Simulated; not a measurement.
# AuF5Cu, BLYP: a self-consistent calculation at fixed positions

Program: an electronic-structure code (development build), plane waves with its own PAW datasets. The cell is strained, with displaced atoms. It was generated, and needn't be a real material.

## Input

Lengths are in Å, energies in eV and positions fractional. Keys for the starting density, mixing and convergence are left out.

```yaml
crystal:
  lattice:
    - [5.495542, 0.013833, -0.014563]
    - [0.044356, 4.995033, 0.000223]
    - [-0.57304, -1.122059, 3.468018]
  atoms:
    - { symbol: Au, position: [0.011669, 0.971285, 0.964909] }
    - { symbol: F, position: [0.148713, 0.258642, 0.813158] }
    - { symbol: F, position: [0.867984, 0.723977, 0.210975] }
    - { symbol: F, position: [0.479923, 0.501505, 0.495397] }
    - { symbol: F, position: [0.700586, 0.139795, 0.90527] }
    - { symbol: F, position: [0.318634, 0.86596, 0.133846] }
    - { symbol: Cu, position: [0.484129, 0.491668, 0.028428] }
kpoints:
  mp_grid: { grid: [4, 4, 5], shift: [0.0, 0.0, 0.5] }
magnetization:
  spin_polarized: false
scf:
  occupations: { method: methfessel_paxton, width: 0.0569 }
  lower_state_search: "off"
hamiltonian:
  pseudopotentials: { kind: paw }
  xc: blyp
basis:
  ecutwfc: 420
```

## Result

- Free energy: -23858.6635 eV per cell, -3408.3805 eV per atom (its zero depends on the PAW datasets)
- Energy extrapolated to zero smearing: -23858.6631 eV per cell
- Valence electrons: 73
- k-points at the start of the run: 42
- Spin: not polarised

Electrons near each atom are the smooth valence density's integral over a sphere (radii in Å: Au 1.40, F 0.96, Cu 1.40). The spheres may overlap, only waves up to 11 Å⁻¹ are summed, and the values aren't ionic charges.

| Atom | Electrons |
|---|---|
| Au 1 | 18.44 |
| F 2 | 6.73 |
| F 3 | 6.67 |
| F 4 | 6.77 |
| F 5 | 6.73 |
| F 6 | 6.77 |
| Cu 7 | 19.06 |

Long-wave Fourier components of the smooth valence density, as its integral over the cell times exp(-iG·r), in electrons:

| h k l | d, Å | Re | Im |
|---|---|---|---|
| 1 0 0 | 5.422 | -4.07 | -3.78 |
| 0 1 0 | 4.753 | -1.16 | 1.67 |
| 1 -1 0 | 3.646 | 31.2 | -2.20 |
| 1 1 0 | 3.506 | 29.4 | 3.94 |
| 0 0 1 | 3.467 | 33.8 | -1.45 |
| 0 1 -1 | 3.330 | -7.53 | -5.63 |
| 1 0 -1 | 3.164 | 0.77 | -6.82 |
| 1 1 -1 | 3.017 | 21.3 | 2.67 |
| 1 0 1 | 2.726 | 2.30 | 3.86 |
| 2 0 0 | 2.711 | 19.5 | 3.56 |
| 1 -1 1 | 2.688 | 5.02 | -0.58 |
| 0 1 1 | 2.463 | 18.4 | 3.86 |
| 2 -1 0 | 2.396 | 1.06 | -7.66 |
| 0 2 0 | 2.376 | 15.4 | 3.51 |

This state isn't known to be the ground state.
